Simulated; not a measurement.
# Ge2, r2SCAN: a self-consistent calculation at fixed positions

Program: an electronic-structure code (development build), plane waves with its own PAW datasets. The cell is a known structure type with other elements put in, then strained and with its atoms displaced. It was generated, and needn't be a real material.

## Input

Lengths are in Å, energies in eV and positions fractional. Keys for the starting density, mixing and convergence are left out.

```yaml
crystal:
  lattice:
    - [0.009837, -0.001905, 2.629473]
    - [2.462375, -2.328479, 1.325555]
    - [2.453204, 2.329179, -1.307281]
  atoms:
    - { symbol: Ge, position: [0.424307, 0.752816, 0.24282] }
    - { symbol: Ge, position: [0.4643, 0.366349, 0.755231] }
kpoints:
  mp_grid: { grid: [8, 5, 5], shift: [0.0, 0.0, 0.0] }
magnetization:
  spin_polarized: false
scf:
  occupations: { method: tetrahedron }
  lower_state_search: "off"
hamiltonian:
  pseudopotentials: { kind: paw }
  xc: r2scan
basis:
  ecutwfc: 500
```

## Result

- Free energy: -8603.8717 eV per cell, -4301.9359 eV per atom (its zero depends on the PAW datasets)
- Valence electrons: 28
- k-points at the start of the run: 101
- Spin: not polarised

Electrons near each atom are the smooth valence density's integral over a sphere (radii in Å: Ge 1.40). The spheres may overlap, only waves up to 11 Å⁻¹ are summed, and the values aren't ionic charges.

| Atom | Electrons |
|---|---|
| Ge 1 | 13.46 |
| Ge 2 | 13.45 |

Long-wave Fourier components of the smooth valence density, as its integral over the cell times exp(-iG·r), in electrons:

| h k l | d, Å | Re | Im |
|---|---|---|---|
| 0 0 1 | 3.381 | 0.80 | 0.00 |
| 0 1 0 | 3.380 | -6.69 | 2.63 |
| 0 1 1 | 2.458 | 14.6 | -5.65 |
| 0 1 -1 | 2.328 | -14.5 | 5.80 |
| 1 1 0 | 2.326 | 7.65 | -0.19 |
| 1 0 -1 | 2.311 | 1.32 | 0.47 |
| 1 1 -1 | 2.291 | 14.7 | -0.45 |
| 1 0 0 | 2.288 | -15.1 | -5.52 |
| 0 0 2 | 1.690 | -12.4 | -0.15 |
| 0 2 0 | 1.690 | -6.91 | 6.42 |
| 1 2 0 | 1.681 | 7.63 | -3.22 |
| 1 1 1 | 1.680 | -10.8 | 0.20 |
| 1 0 -2 | 1.671 | 11.6 | 4.08 |
| 1 -1 -1 | 1.669 | -8.97 | -7.85 |

This state isn't known to be the ground state.
